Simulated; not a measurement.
# Cs2InAgCl6, r2SCAN: a self-consistent calculation at fixed positions

Program: an electronic-structure code (development build), plane waves with its own PAW datasets. The cell matches entry 1546186 of the Crystallography Open Database, at 1.046 times its volume per atom.

## Input

Lengths are in Å, energies in eV and positions fractional. Keys for the starting density, mixing and convergence are left out.

```yaml
crystal:
  lattice:
    - [0.0, 5.313993, 5.313993]
    - [5.313993, 0.0, 5.313993]
    - [5.313993, 5.313993, 0.0]
  atoms:
    - { symbol: Cs, position: [0.25, 0.25, 0.25] }
    - { symbol: Cs, position: [0.75, 0.75, 0.75] }
    - { symbol: In, position: [0.0, 0.0, 0.0] }
    - { symbol: Ag, position: [0.5, 0.5, 0.5] }
    - { symbol: Cl, position: [0.76021, 0.23979, 0.23979] }
    - { symbol: Cl, position: [0.23979, 0.76021, 0.23979] }
    - { symbol: Cl, position: [0.23979, 0.76021, 0.76021] }
    - { symbol: Cl, position: [0.76021, 0.23979, 0.76021] }
    - { symbol: Cl, position: [0.23979, 0.23979, 0.76021] }
    - { symbol: Cl, position: [0.76021, 0.76021, 0.23979] }
kpoints:
  mp_grid: { grid: [3, 3, 3], shift: [0.0, 0.0, 0.0] }
magnetization:
  spin_polarized: false
scf:
  occupations: { method: fermi_dirac }
  lower_state_search: "off"
hamiltonian:
  pseudopotentials: { kind: paw }
  xc: r2scan
basis:
  ecutwfc: 500
```

## Result

- Free energy: -31105.5481 eV per cell, -3110.5548 eV per atom (its zero depends on the PAW datasets)
- Energy extrapolated to zero smearing: -31105.5481 eV per cell
- Valence electrons: 92
- k-points at the start of the run: 4
- Spin: not polarised

Electrons near each atom are the smooth valence density's integral over a sphere (radii in Å: Cs 1.40, In 1.40, Ag 1.40, Cl 1.28). The spheres may overlap, only waves up to 11 Å⁻¹ are summed, and the values aren't ionic charges.

| Atom | Electrons |
|---|---|
| Cs 1 | 6.67 |
| Cs 2 | 6.67 |
| In 3 | 11.29 |
| Ag 4 | 17.82 |
| Cl 5 | 6.23 |
| Cl 6 | 6.23 |
| Cl 7 | 6.23 |
| Cl 8 | 6.23 |
| Cl 9 | 6.23 |
| Cl 10 | 6.23 |

Long-wave Fourier components of the smooth valence density, as its integral over the cell times exp(-iG·r), in electrons:

| h k l | d, Å | Re | Im |
|---|---|---|---|
| 0 0 1 | 6.136 | -3.71 | 0.00 |
| 0 1 0 | 6.136 | -3.71 | 0.00 |
| 1 0 0 | 6.136 | -3.71 | 0.00 |
| 1 1 1 | 6.136 | -3.71 | 0.00 |
| 0 1 1 | 5.314 | 26.1 | 0.00 |
| 1 0 1 | 5.314 | 26.1 | 0.00 |
| 1 1 0 | 5.314 | 26.1 | 0.00 |
| 0 1 -1 | 3.758 | 22.7 | 0.00 |
| 1 0 -1 | 3.758 | 22.7 | 0.00 |
| 1 1 2 | 3.758 | 22.7 | 0.00 |
| 1 2 1 | 3.758 | 22.7 | 0.00 |
| 1 -1 0 | 3.758 | 22.7 | 0.00 |
| 2 1 1 | 3.758 | 22.7 | 0.00 |
| 0 1 2 | 3.204 | -5.88 | 0.00 |

This state isn't known to be the ground state.
